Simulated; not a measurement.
# Mg3Au3La3, PBE: a self-consistent calculation at fixed positions

Program: an electronic-structure code (development build), plane waves with its own PAW datasets. The cell is a known structure type with other elements put in, then strained and with its atoms displaced. It was generated, and needn't be a real material.

## Input

Lengths are in Å, energies in eV and positions fractional. Keys for the starting density, mixing and convergence are left out.

```yaml
crystal:
  lattice:
    - [3.628076, 6.296719, 0.137413]
    - [-4.069522, 6.551588, 0.061734]
    - [0.041298, 0.062743, 4.285413]
  atoms:
    - { symbol: Mg, position: [0.772779, 0.230666, 0.52501] }
    - { symbol: Mg, position: [0.243249, 0.995301, 0.512706] }
    - { symbol: Mg, position: [0.988602, 0.751635, 0.474767] }
    - { symbol: Au, position: [0.998513, 0.986769, 0.003197] }
    - { symbol: Au, position: [0.338645, 0.331178, 0.50067] }
    - { symbol: Au, position: [0.673233, 0.670078, 0.499979] }
    - { symbol: La, position: [0.416554, 0.573434, 0.02179] }
    - { symbol: La, position: [0.57276, 0.004037, 0.01918] }
    - { symbol: La, position: [0.996958, 0.421812, 0.988595] }
kpoints:
  mp_grid: { grid: [3, 3, 4], shift: [0.0, 0.5, 0.0] }
magnetization:
  spin_polarized: false
scf:
  occupations: { method: methfessel_paxton, width: 0.1476 }
  lower_state_search: "off"
hamiltonian:
  pseudopotentials: { kind: paw }
  xc: pbe
basis:
  ecutwfc: 420
```

## Result

- Free energy: -63975.0818 eV per cell, -7108.3424 eV per atom (its zero depends on the PAW datasets)
- Energy extrapolated to zero smearing: -63975.0813 eV per cell
- Valence electrons: 120
- k-points at the start of the run: 19
- Spin: not polarised

Electrons near each atom are the smooth valence density's integral over a sphere (radii in Å: Mg 1.40, Au 1.40, La 1.40). The spheres may overlap, only waves up to 11 Å⁻¹ are summed, and the values aren't ionic charges.

| Atom | Electrons |
|---|---|
| Mg 1 | 9.04 |
| Mg 2 | 9.05 |
| Mg 3 | 9.12 |
| Au 4 | 17.94 |
| Au 5 | 17.97 |
| Au 6 | 17.97 |
| La 7 | 8.26 |
| La 8 | 8.27 |
| La 9 | 8.27 |

Long-wave Fourier components of the smooth valence density, as its integral over the cell times exp(-iG·r), in electrons:

| h k l | d, Å | Re | Im |
|---|---|---|---|
| 0 1 0 | 6.797 | 4.02 | 1.38 |
| 1 1 0 | 6.411 | 1.99 | 2.45 |
| 1 0 0 | 6.402 | 4.36 | 1.02 |
| 0 0 1 | 4.283 | -20.1 | -0.79 |
| 1 2 0 | 3.848 | 28.4 | -5.15 |
| 1 -1 0 | 3.841 | 28.1 | -5.95 |
| 2 1 0 | 3.632 | 27.2 | 3.72 |
| 0 1 -1 | 3.627 | 11.0 | 0.38 |
| 0 1 1 | 3.620 | 16.9 | 0.63 |
| 1 0 1 | 3.616 | 13.5 | -0.71 |
| 1 1 1 | 3.614 | 18.2 | 1.65 |
| 1 1 -1 | 3.511 | 13.2 | 0.52 |
| 1 0 -1 | 3.507 | 14.3 | -1.17 |
| 0 2 0 | 3.398 | 2.22 | 0.97 |

This state isn't known to be the ground state.
